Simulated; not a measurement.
# MgBr2, PBE: a self-consistent calculation at fixed positions

Program: an electronic-structure code (development build), plane waves with its own PAW datasets. The cell is disordered. It was generated, and needn't be a real material.

## Input

Lengths are in Å, energies in eV and positions fractional. Keys for the starting density, mixing and convergence are left out.

```yaml
crystal:
  lattice:
    - [4.252648, -0.570691, -0.06115]
    - [0.288972, 4.480594, -0.848471]
    - [-0.308985, -0.782103, 4.304033]
  atoms:
    - { symbol: Mg, position: [0.478476, 0.367796, 0.901879] }
    - { symbol: Br, position: [0.173764, 0.971357, 0.212914] }
    - { symbol: Br, position: [0.783188, 0.764236, 0.590844] }
kpoints:
  mp_grid: { grid: [4, 4, 5], shift: [0.5, 0.5, 0.5] }
magnetization:
  spin_polarized: false
scf:
  occupations: { method: fermi_dirac }
  lower_state_search: "off"
hamiltonian:
  pseudopotentials: { kind: paw }
  xc: pbe
basis:
  ecutwfc: 420
```

## Result

- Free energy: -7492.3002 eV per cell, -2497.4334 eV per atom (its zero depends on the PAW datasets)
- Energy extrapolated to zero smearing: -7492.3001 eV per cell
- Valence electrons: 24
- k-points at the start of the run: 40
- Spin: not polarised

Electrons near each atom are the smooth valence density's integral over a sphere (radii in Å: Mg 1.40, Br 1.40). The spheres may overlap, only waves up to 11 Å⁻¹ are summed, and the values aren't ionic charges.

| Atom | Electrons |
|---|---|
| Mg 1 | 8.53 |
| Br 2 | 6.10 |
| Br 3 | 6.10 |

Long-wave Fourier components of the smooth valence density, as its integral over the cell times exp(-iG·r), in electrons:

| h k l | d, Å | Re | Im |
|---|---|---|---|
| 1 0 0 | 4.265 | -4.95 | -0.67 |
| 0 1 0 | 4.242 | -0.44 | -0.48 |
| 0 0 1 | 4.072 | 3.66 | 2.59 |
| 0 1 -1 | 3.691 | -5.22 | -1.14 |
| 1 -1 0 | 3.158 | 9.54 | -7.96 |
| 1 0 -1 | 3.087 | -2.25 | 1.17 |
| 1 1 0 | 2.876 | 2.94 | 4.25 |
| 1 0 1 | 2.821 | -8.70 | -8.14 |
| 1 1 -1 | 2.791 | 11.0 | 4.01 |
| 1 -1 1 | 2.791 | 2.81 | -0.22 |
| 0 1 1 | 2.513 | -1.20 | -9.63 |
| 1 -1 -1 | 2.278 | 1.72 | -6.49 |
| 0 2 -1 | 2.249 | 4.11 | 7.09 |
| 0 1 -2 | 2.173 | -7.64 | 3.25 |

This state isn't known to be the ground state.
